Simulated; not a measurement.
# Ni4H4Sn4Ce4, PBE: a self-consistent calculation at fixed positions

Program: an electronic-structure code (development build), plane waves with its own PAW datasets. The cell matches entry 1533267 of the Crystallography Open Database, at 1.041 times its volume per atom.

## Input

Lengths are in Å, energies in eV and positions fractional. Keys for the starting density, mixing and convergence are left out.

```yaml
crystal:
  lattice:
    - [7.335173, 0.0, 0.0]
    - [0.0, 8.55939, 0.0]
    - [0.0, 0.0, 4.457045]
  atoms:
    - { symbol: Ni, position: [0.7868, 0.8999, 0.233] }
    - { symbol: Ni, position: [0.2132, 0.1001, 0.733] }
    - { symbol: Ni, position: [0.7132, 0.3999, 0.733] }
    - { symbol: Ni, position: [0.2868, 0.6001, 0.233] }
    - { symbol: H, position: [0.4325, 0.0757, 0.768] }
    - { symbol: H, position: [0.5675, 0.9243, 0.268] }
    - { symbol: H, position: [0.0675, 0.5757, 0.268] }
    - { symbol: H, position: [0.9325, 0.4243, 0.768] }
    - { symbol: Sn, position: [0.6729, 0.5753, 0.259] }
    - { symbol: Sn, position: [0.3271, 0.4247, 0.759] }
    - { symbol: Sn, position: [0.8271, 0.0753, 0.759] }
    - { symbol: Sn, position: [0.1729, 0.9247, 0.259] }
    - { symbol: Ce, position: [0.01, 0.3063, 0.211] }
    - { symbol: Ce, position: [0.99, 0.6937, 0.711] }
    - { symbol: Ce, position: [0.49, 0.8063, 0.711] }
    - { symbol: Ce, position: [0.51, 0.1937, 0.211] }
kpoints:
  mp_grid: { grid: [3, 2, 4], shift: [0.0, 0.5, 0.0] }
magnetization:
  spin_polarized: false
scf:
  occupations: { method: fermi_dirac }
  lower_state_search: "off"
hamiltonian:
  pseudopotentials: { kind: paw }
  xc: pbe
basis:
  ecutwfc: 420
```

## Result

- Free energy: -73830.1515 eV per cell, -4614.3845 eV per atom (its zero depends on the PAW datasets)
- Energy extrapolated to zero smearing: -73829.6840 eV per cell
- Valence electrons: 180
- k-points at the start of the run: 6
- Spin: not polarised

Electrons near each atom are the smooth valence density's integral over a sphere (radii in Å: Ni 1.38, H 0.66, Sn 1.40, Ce 1.40). The spheres may overlap, only waves up to 11 Å⁻¹ are summed, and the values aren't ionic charges.

| Atom | Electrons |
|---|---|
| Ni 1 | 17.64 |
| Ni 2 | 17.64 |
| Ni 3 | 17.64 |
| Ni 4 | 17.64 |
| H 5 | 0.69 |
| H 6 | 0.69 |
| H 7 | 0.69 |
| H 8 | 0.69 |
| Sn 9 | 12.33 |
| Sn 10 | 12.33 |
| Sn 11 | 12.33 |
| Sn 12 | 12.33 |
| Ce 13 | 9.33 |
| Ce 14 | 9.33 |
| Ce 15 | 9.33 |
| Ce 16 | 9.33 |

Long-wave Fourier components of the smooth valence density, as its integral over the cell times exp(-iG·r), in electrons:

| h k l | d, Å | Re | Im |
|---|---|---|---|
| 1 1 0 | 5.570 | 16.5 | 0.00 |
| 1 -1 0 | 5.570 | 16.5 | 0.00 |
| 0 2 0 | 4.280 | 23.6 | 0.00 |
| 0 1 1 | 3.953 | 31.2 | -3.55 |
| 0 1 -1 | 3.953 | -31.2 | -3.55 |
| 1 2 0 | 3.696 | -27.7 | 0.00 |
| 1 -2 0 | 3.696 | 27.7 | 0.00 |
| 2 0 0 | 3.668 | -48.5 | 0.00 |
| 1 1 1 | 3.480 | 18.2 | 6.53 |
| 1 1 -1 | 3.480 | -18.2 | 6.53 |
| 1 -1 1 | 3.480 | 18.2 | 6.53 |
| 1 -1 -1 | 3.480 | -18.2 | 6.53 |
| 2 1 0 | 3.371 | -3.14 | 0.00 |
| 2 -1 0 | 3.371 | 3.14 | 0.00 |

This state isn't known to be the ground state.
